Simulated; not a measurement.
# Al2Se8Ge2K2, r2SCAN: a self-consistent calculation at fixed positions

Program: an electronic-structure code (development build), plane waves with its own PAW datasets. The cell is a known structure type with other elements put in, then strained and with its atoms displaced. It was generated, and needn't be a real material.

## Input

Lengths are in Å, energies in eV and positions fractional. Keys for the starting density, mixing and convergence are left out.

```yaml
crystal:
  lattice:
    - [6.719916, 0.016993, 0.051902]
    - [0.017447, 6.910155, 0.042183]
    - [-2.691239, 0.044413, 8.281704]
  atoms:
    - { symbol: Al, position: [0.223908, 0.999573, 0.555577] }
    - { symbol: Al, position: [0.768827, 0.497334, 0.449955] }
    - { symbol: Se, position: [0.015151, 0.255269, 0.278468] }
    - { symbol: Se, position: [0.989809, 0.765438, 0.718681] }
    - { symbol: Se, position: [0.017191, 0.281019, 0.735729] }
    - { symbol: Se, position: [0.951015, 0.779794, 0.262841] }
    - { symbol: Se, position: [0.420114, 0.53447, 0.14417] }
    - { symbol: Se, position: [0.578762, 0.031202, 0.847853] }
    - { symbol: Se, position: [0.568762, 0.098409, 0.420544] }
    - { symbol: Se, position: [0.434284, 0.575787, 0.579998] }
    - { symbol: Ge, position: [0.213763, 0.541886, 0.312968] }
    - { symbol: Ge, position: [0.778388, 0.039896, 0.672586] }
    - { symbol: K, position: [0.244772, 0.994446, 0.060385] }
    - { symbol: K, position: [0.747059, 0.516801, 0.943444] }
kpoints:
  mp_grid: { grid: [3, 3, 2], shift: [0.0, 0.5, 0.0] }
magnetization:
  spin_polarized: false
scf:
  occupations: { method: fermi_dirac }
  lower_state_search: "off"
hamiltonian:
  pseudopotentials: { kind: paw }
  xc: r2scan
basis:
  ecutwfc: 500
```

## Result

- Free energy: -56604.2925 eV per cell, -4043.1638 eV per atom (its zero depends on the PAW datasets)
- Energy extrapolated to zero smearing: -56604.2854 eV per cell
- Valence electrons: 180
- k-points at the start of the run: 10
- Spin: not polarised

Electrons near each atom are the smooth valence density's integral over a sphere (radii in Å: Al 1.40, Se 1.40, Ge 1.40, K 1.40). The spheres may overlap, only waves up to 11 Å⁻¹ are summed, and the values aren't ionic charges.

| Atom | Electrons |
|---|---|
| Al 1 | 1.40 |
| Al 2 | 1.42 |
| Se 3 | 15.01 |
| Se 4 | 15.03 |
| Se 5 | 15.07 |
| Se 6 | 14.99 |
| Se 7 | 15.04 |
| Se 8 | 15.02 |
| Se 9 | 15.07 |
| Se 10 | 14.98 |
| Ge 11 | 13.20 |
| Ge 12 | 13.40 |
| K 13 | 7.81 |
| K 14 | 7.84 |

Long-wave Fourier components of the smooth valence density, as its integral over the cell times exp(-iG·r), in electrons:

| h k l | d, Å | Re | Im |
|---|---|---|---|
| 0 0 1 | 8.302 | -17.1 | -0.17 |
| 0 1 0 | 6.910 | -0.12 | -0.34 |
| 1 0 0 | 6.407 | 10.8 | 2.70 |
| 1 0 -1 | 6.027 | 25.5 | -1.04 |
| 0 1 1 | 5.343 | 2.22 | 26.9 |
| 0 1 -1 | 5.279 | -3.74 | -21.2 |
| 1 1 0 | 4.718 | 7.60 | 30.0 |
| 1 -1 0 | 4.678 | -4.74 | 28.4 |
| 1 -1 -1 | 4.544 | 7.46 | -8.93 |
| 1 1 -1 | 4.540 | -8.69 | -16.1 |
| 1 0 1 | 4.462 | -27.7 | -2.24 |
| 0 0 2 | 4.151 | -46.0 | -2.66 |
| 1 0 -2 | 4.093 | -43.4 | -0.36 |
| 1 1 1 | 3.770 | -2.60 | -25.6 |

This state isn't known to be the ground state.
